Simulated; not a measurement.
# N8S2Li2Rb2, r2SCAN: a self-consistent calculation at fixed positions

Program: an electronic-structure code (development build), plane waves with its own PAW datasets. The cell is a known structure type with other elements put in, at an estimated volume. It was generated, and needn't be a real material.

## Input

Lengths are in Å, energies in eV and positions fractional. Keys for the starting density, mixing and convergence are left out.

```yaml
crystal:
  lattice:
    - [5.296711, 0.0, 0.0]
    - [-2.648355, 4.587087, 0.0]
    - [0.0, 0.0, 8.893604]
  atoms:
    - { symbol: "N", position: [0.5979, 0.9425, 0.9538] }
    - { symbol: "N", position: [0.6554, 0.5979, 0.4538] }
    - { symbol: "N", position: [0.0575, 0.6554, 0.9538] }
    - { symbol: "N", position: [0.4021, 0.0575, 0.4538] }
    - { symbol: "N", position: [0.3446, 0.4021, 0.9538] }
    - { symbol: "N", position: [0.9425, 0.3446, 0.4538] }
    - { symbol: S, position: [0.3333, 0.6667, 0.9007] }
    - { symbol: S, position: [0.6666, 0.3333, 0.4007] }
    - { symbol: Li, position: [0.3333, 0.6667, 0.5134] }
    - { symbol: Li, position: [0.6666, 0.3333, 0.0134] }
    - { symbol: Rb, position: [0.0, 0.0, 0.1938] }
    - { symbol: Rb, position: [0.0, 0.0, 0.6938] }
    - { symbol: "N", position: [0.3333, 0.6667, 0.731] }
    - { symbol: "N", position: [0.6666, 0.3333, 0.231] }
kpoints:
  mp_grid: { grid: [4, 4, 2], shift: [0.0, 0.0, 0.0] }
magnetization:
  spin_polarized: false
scf:
  occupations: { method: fermi_dirac }
  lower_state_search: "off"
hamiltonian:
  pseudopotentials: { kind: paw }
  xc: r2scan
basis:
  ecutwfc: 500
```

## Result

- Free energy: -11847.5336 eV per cell, -846.2524 eV per atom (its zero depends on the PAW datasets)
- Energy extrapolated to zero smearing: -11847.2796 eV per cell
- Valence electrons: 76
- k-points at the start of the run: 20
- Spin: not polarised

Electrons near each atom are the smooth valence density's integral over a sphere (radii in Å: N 1.02, S 1.32, Li 1.40, Rb 1.40). The spheres may overlap, only waves up to 11 Å⁻¹ are summed, and the values aren't ionic charges.

| Atom | Electrons |
|---|---|
| N 1 | 5.02 |
| N 2 | 5.02 |
| N 3 | 5.02 |
| N 4 | 5.02 |
| N 5 | 5.02 |
| N 6 | 5.02 |
| S 7 | 9.28 |
| S 8 | 9.28 |
| Li 9 | 3.63 |
| Li 10 | 3.63 |
| Rb 11 | 7.49 |
| Rb 12 | 7.49 |
| N 13 | 5.02 |
| N 14 | 5.02 |

Long-wave Fourier components of the smooth valence density, as its integral over the cell times exp(-iG·r), in electrons:

| h k l | d, Å | Re | Im |
|---|---|---|---|
| 0 1 0 | 4.587 | -1.81 | 0.00 |
| 1 0 0 | 4.587 | -1.81 | 0.00 |
| 1 -1 0 | 4.587 | -1.81 | 0.00 |
| 0 0 2 | 4.447 | 10.9 | 10.5 |
| 0 1 1 | 4.077 | -12.4 | 4.99 |
| 0 1 -1 | 4.077 | 12.4 | 4.99 |
| 1 0 1 | 4.077 | 12.4 | -4.99 |
| 1 0 -1 | 4.077 | -12.4 | -4.99 |
| 1 -1 1 | 4.077 | -12.4 | 4.99 |
| 1 -1 -1 | 4.077 | 12.4 | 4.99 |
| 0 1 2 | 3.193 | -8.74 | -8.83 |
| 0 1 -2 | 3.193 | -8.74 | 8.83 |
| 1 0 2 | 3.193 | -8.74 | -8.83 |
| 1 0 -2 | 3.193 | -8.74 | 8.83 |

This state isn't known to be the ground state.
